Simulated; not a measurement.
# MnBa2SO6, a composed functional: a self-consistent calculation at fixed positions

Program: an electronic-structure code (development build), plane waves with its own PAW datasets. The cell is a known structure type with other elements put in, at an estimated volume. It was generated, and needn't be a real material.

## Input

Lengths are in Å, energies in eV and positions fractional. Keys for the starting density, mixing and convergence are left out.

```yaml
crystal:
  lattice:
    - [2.862784, 1.652826, 4.673371]
    - [-2.862784, 1.652826, 4.673371]
    - [0.0, -3.305662, 4.673371]
  atoms:
    - { symbol: Mn, position: [0.0, 0.0, 0.0] }
    - { symbol: Ba, position: [0.25004, 0.25004, 0.25004] }
    - { symbol: Ba, position: [0.74996, 0.74996, 0.74996] }
    - { symbol: S, position: [0.5, 0.5, 0.5] }
    - { symbol: O, position: [0.7347, 0.7347, 0.2654] }
    - { symbol: O, position: [0.2654, 0.7347, 0.7347] }
    - { symbol: O, position: [0.7347, 0.2654, 0.7347] }
    - { symbol: O, position: [0.7346, 0.2653, 0.2653] }
    - { symbol: O, position: [0.2653, 0.2653, 0.7346] }
    - { symbol: O, position: [0.2653, 0.7346, 0.2653] }
kpoints:
  mp_grid: { grid: [4, 4, 4], shift: [0.0, 0.0, 0.0] }
magnetization:
  spin_polarized: false
scf:
  occupations: { method: fermi_dirac }
  lower_state_search: "off"
hamiltonian:
  pseudopotentials: { kind: paw }
  xc: { exchange: { rpbe: 0.24, b88: 0.76 }, correlation: lyp }
basis:
  ecutwfc: 420
```

## Result

- Free energy: -20159.1294 eV per cell, -2015.9129 eV per atom (its zero depends on the PAW datasets)
- Energy extrapolated to zero smearing: -20158.9594 eV per cell
- Valence electrons: 77
- k-points at the start of the run: 13
- Spin: not polarised

Electrons near each atom are the smooth valence density's integral over a sphere (radii in Å: Mn 1.40, Ba 1.40, S 1.32, O 0.95). The spheres may overlap, only waves up to 11 Å⁻¹ are summed, and the values aren't ionic charges.

| Atom | Electrons |
|---|---|
| Mn 1 | 14.27 |
| Ba 2 | 7.42 |
| Ba 3 | 7.42 |
| S 4 | 5.89 |
| O 5 | 5.63 |
| O 6 | 5.63 |
| O 7 | 5.63 |
| O 8 | 5.63 |
| O 9 | 5.63 |
| O 10 | 5.63 |

Long-wave Fourier components of the smooth valence density, as its integral over the cell times exp(-iG·r), in electrons:

| h k l | d, Å | Re | Im |
|---|---|---|---|
| 1 0 0 | 4.675 | 5.48 | 0.00 |
| 0 0 1 | 4.675 | 5.48 | 0.00 |
| 0 1 0 | 4.675 | 5.48 | 0.00 |
| 1 1 1 | 4.673 | 5.52 | 0.00 |
| 1 1 0 | 4.048 | 15.1 | 0.00 |
| 1 0 1 | 4.048 | 15.1 | 0.00 |
| 0 1 1 | 4.048 | 15.1 | 0.00 |
| 0 1 -1 | 2.863 | 9.92 | 0.00 |
| 1 0 -1 | 2.863 | 9.92 | 0.00 |
| 1 -1 0 | 2.863 | 9.92 | 0.00 |
| 2 1 1 | 2.862 | 9.91 | 0.00 |
| 1 1 2 | 2.862 | 9.91 | 0.00 |
| 1 2 1 | 2.862 | 9.91 | 0.00 |
| 1 1 -1 | 2.441 | 8.18 | 0.00 |

This state isn't known to be the ground state.
